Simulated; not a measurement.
# ErNi, r2SCAN: a self-consistent calculation at fixed positions

Program: an electronic-structure code (development build), plane waves with its own PAW datasets. The cell is a known structure type with other elements put in, then strained and with its atoms displaced. It was generated, and needn't be a real material.

## Input

Lengths are in Å, energies in eV and positions fractional. Keys for the starting density, mixing and convergence are left out.

```yaml
crystal:
  lattice:
    - [3.532571, -0.105332, -0.089879]
    - [-0.105332, 3.231364, -0.013185]
    - [-0.089879, -0.013185, 3.522301]
  atoms:
    - { symbol: Er, position: [0.508275, 0.59014, 0.559429] }
    - { symbol: Ni, position: [0.964435, 0.940818, 0.979656] }
kpoints:
  mp_grid: { grid: [5, 6, 5], shift: [0.0, 0.0, 0.0] }
magnetization:
  spin_polarized: false
scf:
  occupations: { method: fermi_dirac }
  lower_state_search: standard
hamiltonian:
  pseudopotentials: { kind: paw }
  xc: r2scan
basis:
  ecutwfc: 500
```

## Result

- Free energy: -17941.7753 eV per cell, -8970.8877 eV per atom (its zero depends on the PAW datasets)
- Energy extrapolated to zero smearing: -17941.5798 eV per cell
- Valence electrons: 40
- k-points at the start of the run: 76
- Spin: not polarised

Electrons near each atom are the smooth valence density's integral over a sphere (radii in Å: Er 1.40, Ni 1.38). The spheres may overlap, only waves up to 11 Å⁻¹ are summed, and the values aren't ionic charges.

| Atom | Electrons |
|---|---|
| Er 1 | 20.13 |
| Ni 2 | 17.60 |

Long-wave Fourier components of the smooth valence density, as its integral over the cell times exp(-iG·r), in electrons:

| h k l | d, Å | Re | Im |
|---|---|---|---|
| 1 0 0 | 3.524 | -1.60 | 4.11 |
| 0 0 1 | 3.519 | -0.29 | 7.72 |
| 0 1 0 | 3.227 | 0.33 | 13.3 |
| 1 0 -1 | 2.556 | 24.7 | 5.28 |
| 1 -1 0 | 2.458 | 23.0 | 4.39 |
| 1 0 1 | 2.428 | 22.6 | -0.91 |
| 0 1 -1 | 2.390 | 23.7 | 0.53 |
| 0 1 1 | 2.366 | 17.6 | -4.07 |
| 1 1 0 | 2.309 | 19.3 | -0.30 |
| 1 -1 -1 | 2.042 | 3.56 | -11.1 |
| 1 -1 1 | 1.989 | 0.28 | -1.65 |
| 1 1 -1 | 1.968 | -0.59 | 7.12 |
| 1 1 1 | 1.895 | 2.15 | 14.7 |
| 2 0 0 | 1.762 | 17.1 | 3.17 |

This state isn't known to be the ground state.
